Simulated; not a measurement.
# Ir2V6, LDA: a self-consistent calculation at fixed positions

Program: an electronic-structure code (development build), plane waves with its own PAW datasets. The cell matches entry 1523683 of the Crystallography Open Database, at 0.991 times its volume per atom.

## Input

Lengths are in Å, energies in eV and positions fractional. Keys for the starting density, mixing and convergence are left out.

```yaml
crystal:
  lattice:
    - [4.77171401, 0.0, 0.0]
    - [0.0, 4.77171401, 0.0]
    - [0.0, 0.0, 4.77171401]
  atoms:
    - { symbol: Ir, position: [0.0, 0.0, 0.0] }
    - { symbol: Ir, position: [0.5, 0.5, 0.5] }
    - { symbol: V, position: [0.25, 0.0, 0.5] }
    - { symbol: V, position: [0.5, 0.75, 0.0] }
    - { symbol: V, position: [0.75, 0.0, 0.5] }
    - { symbol: V, position: [0.5, 0.25, 0.0] }
    - { symbol: V, position: [0.0, 0.5, 0.75] }
    - { symbol: V, position: [0.0, 0.5, 0.25] }
kpoints:
  mp_grid: { grid: [4, 4, 4], shift: [0.0, 0.0, 0.0] }
magnetization:
  spin_polarized: false
scf:
  occupations: { method: fermi_dirac }
  lower_state_search: "off"
hamiltonian:
  pseudopotentials: { kind: paw }
  xc: lda
basis:
  ecutwfc: 420
```

## Result

- Free energy: -40493.4656 eV per cell, -5061.6832 eV per atom (its zero depends on the PAW datasets)
- Energy extrapolated to zero smearing: -40493.3660 eV per cell
- Valence electrons: 112
- k-points at the start of the run: 10
- Spin: not polarised

Electrons near each atom are the smooth valence density's integral over a sphere (radii in Å: Ir 1.40, V 1.40). The spheres may overlap, only waves up to 11 Å⁻¹ are summed, and the values aren't ionic charges.

| Atom | Electrons |
|---|---|
| Ir 1 | 16.25 |
| Ir 2 | 16.25 |
| V 3 | 12.58 |
| V 4 | 12.58 |
| V 5 | 12.58 |
| V 6 | 12.58 |
| V 7 | 12.58 |
| V 8 | 12.58 |

Long-wave Fourier components of the smooth valence density, as its integral over the cell times exp(-iG·r), in electrons:

| h k l | d, Å | Re | Im |
|---|---|---|---|
| 0 1 1 | 3.374 | 3.93 | 0.00 |
| 0 1 -1 | 3.374 | 3.93 | 0.00 |
| 1 0 1 | 3.374 | 3.93 | 0.00 |
| 1 0 -1 | 3.374 | 3.93 | 0.00 |
| 1 1 0 | 3.374 | 3.93 | 0.00 |
| 1 -1 0 | 3.374 | 3.93 | 0.00 |
| 0 0 2 | 2.386 | 28.9 | 0.00 |
| 0 2 0 | 2.386 | 28.9 | 0.00 |
| 2 0 0 | 2.386 | 28.9 | 0.00 |
| 0 1 2 | 2.134 | 24.3 | 0.00 |
| 0 1 -2 | 2.134 | 24.3 | 0.00 |
| 0 2 1 | 2.134 | -24.3 | 0.00 |
| 0 2 -1 | 2.134 | -24.3 | 0.00 |
| 1 0 2 | 2.134 | -24.3 | 0.00 |

This state isn't known to be the ground state.
